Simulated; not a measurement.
# Te2Au2Sn2, PBE: a self-consistent calculation at fixed positions

Program: an electronic-structure code (development build), plane waves with its own PAW datasets. The cell is a known structure type with other elements put in, at an estimated volume. It was generated, and needn't be a real material.

## Input

Lengths are in Å, energies in eV and positions fractional. Keys for the starting density, mixing and convergence are left out.

```yaml
crystal:
  lattice:
    - [4.777704, 0.0, 0.0]
    - [-2.388852, 4.137615, 0.0]
    - [0.0, 0.0, 7.851674]
  atoms:
    - { symbol: Te, position: [0.0, 0.0, 0.9628] }
    - { symbol: Te, position: [0.0, 0.0, 0.4628] }
    - { symbol: Au, position: [0.3333, 0.6667, 0.25] }
    - { symbol: Au, position: [0.6666, 0.3333, 0.75] }
    - { symbol: Sn, position: [0.3333, 0.6667, 0.6705] }
    - { symbol: Sn, position: [0.6666, 0.3333, 0.1705] }
kpoints:
  mp_grid: { grid: [4, 4, 3], shift: [0.0, 0.0, 0.0] }
magnetization:
  spin_polarized: false
scf:
  occupations: { method: fermi_dirac }
  lower_state_search: "off"
hamiltonian:
  pseudopotentials: { kind: paw }
  xc: pbe
basis:
  ecutwfc: 420
```

## Result

- Free energy: -52306.7507 eV per cell, -8717.7918 eV per atom (its zero depends on the PAW datasets)
- Energy extrapolated to zero smearing: -52306.6942 eV per cell
- Valence electrons: 98
- k-points at the start of the run: 17
- Spin: not polarised

Electrons near each atom are the smooth valence density's integral over a sphere (radii in Å: Te 1.40, Au 1.40, Sn 1.40). The spheres may overlap, only waves up to 11 Å⁻¹ are summed, and the values aren't ionic charges.

| Atom | Electrons |
|---|---|
| Te 1 | 13.98 |
| Te 2 | 13.98 |
| Au 3 | 17.78 |
| Au 4 | 17.78 |
| Sn 5 | 12.12 |
| Sn 6 | 12.12 |

Long-wave Fourier components of the smooth valence density, as its integral over the cell times exp(-iG·r), in electrons:

| h k l | d, Å | Re | Im |
|---|---|---|---|
| 0 1 0 | 4.138 | -1.15 | 0.00 |
| 1 0 0 | 4.138 | -1.16 | -0.01 |
| 1 -1 0 | 4.138 | -1.16 | -0.01 |
| 0 0 2 | 3.926 | -18.7 | -6.36 |
| 0 1 1 | 3.660 | 9.27 | -7.78 |
| 0 1 -1 | 3.660 | -9.27 | -7.78 |
| 1 0 1 | 3.660 | -9.27 | 7.78 |
| 1 0 -1 | 3.660 | 9.26 | 7.78 |
| 1 -1 1 | 3.660 | 9.27 | -7.78 |
| 1 -1 -1 | 3.660 | -9.26 | -7.78 |
| 0 1 2 | 2.848 | 31.2 | 14.5 |
| 0 1 -2 | 2.848 | 31.2 | -14.5 |
| 1 0 2 | 2.848 | 31.2 | 14.5 |
| 1 0 -2 | 2.848 | 31.3 | -14.5 |

This state isn't known to be the ground state.
